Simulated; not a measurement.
# CH4, a composed functional: a self-consistent calculation at fixed positions

Program: an electronic-structure code (development build), plane waves with its own PAW datasets. The system is an isolated atom, molecule or cluster in a periodic box.

## Input

Lengths are in Å, energies in eV and positions fractional. Keys for the starting density, mixing and convergence are left out.

```yaml
crystal:
  lattice:
    - [8.859866, 0.0, 0.0]
    - [0.0, 8.755545, 0.0]
    - [0.0, 0.0, 8.875277]
  atoms:
    - { symbol: C, position: [0.493894667, 0.523429191, 0.521287646] }
    - { symbol: H, position: [0.502276387, 0.411803992, 0.554665389] }
    - { symbol: H, position: [0.455212009, 0.535845156, 0.406248547] }
    - { symbol: H, position: [0.593044818, 0.588196008, 0.534766818] }
    - { symbol: H, position: [0.406955182, 0.581931635, 0.593751453] }
kpoints:
  mp_grid: { grid: [1, 1, 1], shift: [0.0, 0.0, 0.0] }
magnetization:
  spin_polarized: false
scf:
  occupations: { method: gaussian, width: 0.0133 }
  lower_state_search: "off"
hamiltonian:
  pseudopotentials: { kind: paw }
  xc: { exchange: r2scan, correlation: pbesol }
basis:
  ecutwfc: 500
```

## Result

- Free energy: -318.3747 eV per cell, -63.6749 eV per atom (its zero depends on the PAW datasets)
- Energy extrapolated to zero smearing: -318.3747 eV per cell
- Valence electrons: 8
- k-points at the start of the run: 1
- Spin: not polarised

Electrons near each atom are the smooth valence density's integral over a sphere (radii in Å: C 1.06, H 0.66). The spheres may overlap, only waves up to 11 Å⁻¹ are summed, and the values aren't ionic charges.

| Atom | Electrons |
|---|---|
| C 1 | 4.70 |
| H 2 | 0.97 |
| H 3 | 0.89 |
| H 4 | 0.93 |
| H 5 | 0.84 |

Long-wave Fourier components of the smooth valence density, as its integral over the cell times exp(-iG·r), in electrons:

| h k l | d, Å | Re | Im |
|---|---|---|---|
| 0 0 1 | 8.875 | -7.15 | 1.02 |
| 1 0 0 | 8.860 | -7.23 | -0.39 |
| 0 1 0 | 8.755 | -7.11 | 1.23 |
| 1 0 1 | 6.270 | 6.53 | -0.61 |
| 1 0 -1 | 6.270 | 6.43 | 1.15 |
| 0 1 1 | 6.233 | 6.22 | -1.92 |
| 0 1 -1 | 6.233 | 6.53 | -0.22 |
| 1 1 0 | 6.228 | 6.52 | -0.65 |
| 1 -1 0 | 6.228 | 6.38 | 1.39 |
| 1 1 1 | 5.098 | -5.75 | 1.41 |
| 1 1 -1 | 5.098 | -5.89 | -0.15 |
| 1 -1 1 | 5.098 | -5.90 | -0.47 |
| 1 -1 -1 | 5.098 | -5.63 | -1.84 |
| 0 0 2 | 4.438 | 5.11 | -1.68 |

This state isn't known to be the ground state.
